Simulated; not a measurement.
# N4C4Na4S4, a composed functional: a self-consistent calculation at fixed positions

Program: an electronic-structure code (development build), plane waves with its own PAW datasets. The cell matches entry 2106749 of the Crystallography Open Database, at 0.978 times its volume per atom.

## Input

Lengths are in Å, energies in eV and positions fractional. Keys for the starting density, mixing and convergence are left out.

```yaml
crystal:
  lattice:
    - [4.004592, 0.0, 0.0]
    - [0.0, 5.558791, 0.0]
    - [0.0, 0.0, 13.175952]
  atoms:
    - { symbol: "N", position: [0.25, 0.70826, 0.06412] }
    - { symbol: "N", position: [0.25, 0.79174, 0.56412] }
    - { symbol: "N", position: [0.75, 0.29174, 0.93588] }
    - { symbol: "N", position: [0.75, 0.20826, 0.43588] }
    - { symbol: C, position: [0.25, 0.88101, 0.11421] }
    - { symbol: C, position: [0.25, 0.61899, 0.61421] }
    - { symbol: C, position: [0.75, 0.11899, 0.88579] }
    - { symbol: C, position: [0.75, 0.38101, 0.38579] }
    - { symbol: Na, position: [0.25, 0.93949, 0.39263] }
    - { symbol: Na, position: [0.25, 0.56051, 0.89263] }
    - { symbol: Na, position: [0.75, 0.06051, 0.60737] }
    - { symbol: Na, position: [0.75, 0.43949, 0.10737] }
    - { symbol: S, position: [0.25, 0.12013, 0.18592] }
    - { symbol: S, position: [0.25, 0.37987, 0.68592] }
    - { symbol: S, position: [0.75, 0.87987, 0.81408] }
    - { symbol: S, position: [0.75, 0.62013, 0.31408] }
kpoints:
  mp_grid: { grid: [5, 3, 2], shift: [0.5, 0.0, 0.5] }
magnetization:
  spin_polarized: false
scf:
  occupations: { method: gaussian, width: 0.1364 }
  lower_state_search: "off"
hamiltonian:
  pseudopotentials: { kind: paw }
  xc: { exchange: r2scan, correlation: pbe }
basis:
  ecutwfc: 500
```

## Result

- Free energy: -12131.4464 eV per cell, -758.2154 eV per atom (its zero depends on the PAW datasets)
- Energy extrapolated to zero smearing: -12131.4464 eV per cell
- Valence electrons: 96
- k-points at the start of the run: 6
- Spin: not polarised

Electrons near each atom are the smooth valence density's integral over a sphere (radii in Å: N 1.02, C 1.06, Na 1.40, S 1.32). The spheres may overlap, only waves up to 11 Å⁻¹ are summed, and the values aren't ionic charges.

| Atom | Electrons |
|---|---|
| N 1 | 5.39 |
| N 2 | 5.39 |
| N 3 | 5.39 |
| N 4 | 5.39 |
| C 5 | 4.88 |
| C 6 | 4.88 |
| C 7 | 4.88 |
| C 8 | 4.88 |
| Na 9 | 8.27 |
| Na 10 | 8.27 |
| Na 11 | 8.27 |
| Na 12 | 8.27 |
| S 13 | 5.73 |
| S 14 | 5.73 |
| S 15 | 5.73 |
| S 16 | 5.73 |

Long-wave Fourier components of the smooth valence density, as its integral over the cell times exp(-iG·r), in electrons:

| h k l | d, Å | Re | Im |
|---|---|---|---|
| 0 0 2 | 6.588 | 7.97 | 0.00 |
| 0 1 1 | 5.122 | -14.8 | 0.00 |
| 0 1 -1 | 5.122 | -14.8 | 0.00 |
| 0 1 2 | 4.248 | 0.51 | 0.00 |
| 0 1 -2 | 4.248 | -0.51 | 0.00 |
| 0 1 3 | 3.446 | -2.90 | 0.00 |
| 0 1 -3 | 3.446 | -2.90 | 0.00 |
| 1 0 2 | 3.422 | -2.63 | 0.00 |
| 1 0 -2 | 3.422 | 2.63 | 0.00 |
| 0 0 4 | 3.294 | -35.2 | 0.00 |
| 1 1 0 | 3.249 | 22.8 | 0.00 |
| 1 -1 0 | 3.249 | -22.8 | 0.00 |
| 1 1 1 | 3.155 | -26.4 | 0.00 |
| 1 1 -1 | 3.155 | 26.4 | 0.00 |

This state isn't known to be the ground state.
